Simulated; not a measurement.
# Br8Ba4, PBE: a self-consistent calculation at fixed positions

Program: an electronic-structure code (development build), plane waves with its own PAW datasets. The cell is strained, with displaced atoms. It was generated, and needn't be a real material.

## Input

Lengths are in Å, energies in eV and positions fractional. Keys for the starting density, mixing and convergence are left out.

```yaml
crystal:
  lattice:
    - [8.217905, -0.183862, -0.002055]
    - [-0.110104, 4.979545, -0.001395]
    - [-0.002463, -0.002791, 10.056115]
  atoms:
    - { symbol: Br, position: [0.017182, 0.201514, 0.83889] }
    - { symbol: Br, position: [0.481622, 0.761985, 0.318635] }
    - { symbol: Br, position: [0.525403, 0.291144, 0.66104] }
    - { symbol: Br, position: [0.010375, 0.818317, 0.137418] }
    - { symbol: Ba, position: [0.3021, 0.296058, 0.099204] }
    - { symbol: Ba, position: [0.269064, 0.75328, 0.635198] }
    - { symbol: Ba, position: [0.748461, 0.273166, 0.381913] }
    - { symbol: Ba, position: [0.759042, 0.756028, 0.885417] }
    - { symbol: Br, position: [0.118406, 0.241672, 0.399066] }
    - { symbol: Br, position: [0.328414, 0.726651, 0.930791] }
    - { symbol: Br, position: [0.659924, 0.250961, 0.103681] }
    - { symbol: Br, position: [0.827626, 0.807899, 0.618022] }
kpoints:
  mp_grid: { grid: [3, 4, 2], shift: [0.0, 0.0, 0.0] }
magnetization:
  spin_polarized: false
scf:
  occupations: { method: fermi_dirac }
  lower_state_search: "off"
hamiltonian:
  pseudopotentials: { kind: paw }
  xc: pbe
basis:
  ecutwfc: 420
```

## Result

- Free energy: -46088.0871 eV per cell, -3840.6739 eV per atom (its zero depends on the PAW datasets)
- Energy extrapolated to zero smearing: -46088.0871 eV per cell
- Valence electrons: 96
- k-points at the start of the run: 14
- Spin: not polarised

Electrons near each atom are the smooth valence density's integral over a sphere (radii in Å: Br 1.40, Ba 1.40). The spheres may overlap, only waves up to 11 Å⁻¹ are summed, and the values aren't ionic charges.

| Atom | Electrons |
|---|---|
| Br 1 | 6.12 |
| Br 2 | 6.09 |
| Br 3 | 6.11 |
| Br 4 | 6.10 |
| Ba 5 | 7.41 |
| Ba 6 | 7.30 |
| Ba 7 | 7.35 |
| Ba 8 | 7.39 |
| Br 9 | 6.11 |
| Br 10 | 6.23 |
| Br 11 | 6.20 |
| Br 12 | 6.18 |

Long-wave Fourier components of the smooth valence density, as its integral over the cell times exp(-iG·r), in electrons:

| h k l | d, Å | Re | Im |
|---|---|---|---|
| 0 0 1 | 10.056 | 4.04 | 0.74 |
| 1 0 0 | 8.212 | -1.82 | 0.74 |
| 1 0 -1 | 6.362 | 1.32 | -4.88 |
| 1 0 1 | 6.359 | 0.58 | -0.94 |
| 0 0 2 | 5.028 | 0.62 | -2.20 |
| 0 1 0 | 4.976 | 1.74 | -0.17 |
| 0 1 -1 | 4.461 | 10.3 | 1.40 |
| 0 1 1 | 4.459 | -10.6 | 3.03 |
| 1 -1 0 | 4.342 | 3.72 | 2.21 |
| 1 0 -2 | 4.289 | 7.13 | -6.26 |
| 1 0 2 | 4.287 | -5.19 | 2.94 |
| 1 1 0 | 4.174 | 8.15 | 2.10 |
| 2 0 0 | 4.106 | -8.94 | 2.03 |
| 1 -1 1 | 3.987 | 5.24 | 1.68 |

This state isn't known to be the ground state.
